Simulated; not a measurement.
# LiCoO2, a composed functional: a self-consistent calculation at fixed positions

Program: an electronic-structure code (development build), plane waves with its own PAW datasets. The cell is strained, with displaced atoms. It was generated, and needn't be a real material.

## Input

Lengths are in Å, energies in eV and positions fractional. Keys for the starting density, mixing and convergence are left out.

```yaml
crystal:
  lattice:
    - [1.372179, 2.371463, -0.000125]
    - [-1.367538, 2.368784, 0.001034]
    - [-0.003475, -1.57921, 4.559711]
  atoms:
    - { symbol: Li, position: [0.505881, 0.513298, 0.51576], spin: 0.0 }
    - { symbol: Co, position: [0.99339, 0.99638, 0.988412], spin: 3.0 }
    - { symbol: O, position: [0.223898, 0.272436, 0.764987], spin: 0.0 }
    - { symbol: O, position: [0.748828, 0.749544, 0.21416], spin: 0.0 }
kpoints:
  mp_grid: { grid: [5, 5, 2], shift: [0, 0, 0] }
magnetization:
  spin_polarized: true
scf:
  occupations: { method: gaussian, width: 0.0299 }
hamiltonian:
  pseudopotentials: { kind: paw }
  xc:
    exchange: pbe
    correlation: pbe
    exx: { coeff: 0.239, omega: 0.17 }
basis:
  ecutwfc: 420
```

## Result

The hybrid ran on the mesh above. Its free energy and density were then corrected to a 8×8×4 mesh, by adding the change that a PBE run showed between the two meshes.

- Free energy: -6465.0167 eV per cell, -1616.2542 eV per atom (its zero depends on the PAW datasets)
- Valence electrons: 32
- k-points at the start of the run: 26
- Spin: collinear, with every site's spin moment under 0.01 μB

Electrons near each atom are the smooth valence density's integral over a sphere (radii in Å: Li 1.40, Co 1.39, O 0.95). The spheres may overlap, only waves up to 11 Å⁻¹ are summed, and the values aren't ionic charges.

| Atom | Electrons |
|---|---|
| Li 1 | 4.02 |
| Co 2 | 18.40 |
| O 3 | 5.87 |
| O 4 | 5.82 |

Long-wave Fourier components of the smooth valence density, as its integral over the cell times exp(-iG·r), in electrons:

| h k l | d, Å | Re | Im |
|---|---|---|---|
| 0 0 1 | 4.560 | 13.9 | 1.40 |
| 1 0 0 | 2.339 | 9.73 | 0.55 |
| 0 1 0 | 2.336 | 8.62 | 0.40 |
| 1 1 -1 | 2.335 | 7.93 | 0.01 |
| 0 0 2 | 2.280 | 5.34 | 0.32 |
| 1 0 -1 | 2.243 | 5.22 | -0.37 |
| 1 1 0 | 2.240 | 5.00 | 0.36 |
| 0 1 -1 | 2.239 | 5.11 | 0.46 |
| 1 0 1 | 1.950 | 16.5 | 1.75 |
| 0 1 1 | 1.949 | 16.4 | 0.61 |
| 1 1 -2 | 1.948 | 16.3 | -1.28 |
| 1 0 -2 | 1.794 | 5.26 | -1.03 |
| 1 1 1 | 1.792 | 6.47 | 1.42 |
| 0 1 -2 | 1.791 | 6.00 | -0.96 |

This state isn't known to be the ground state.
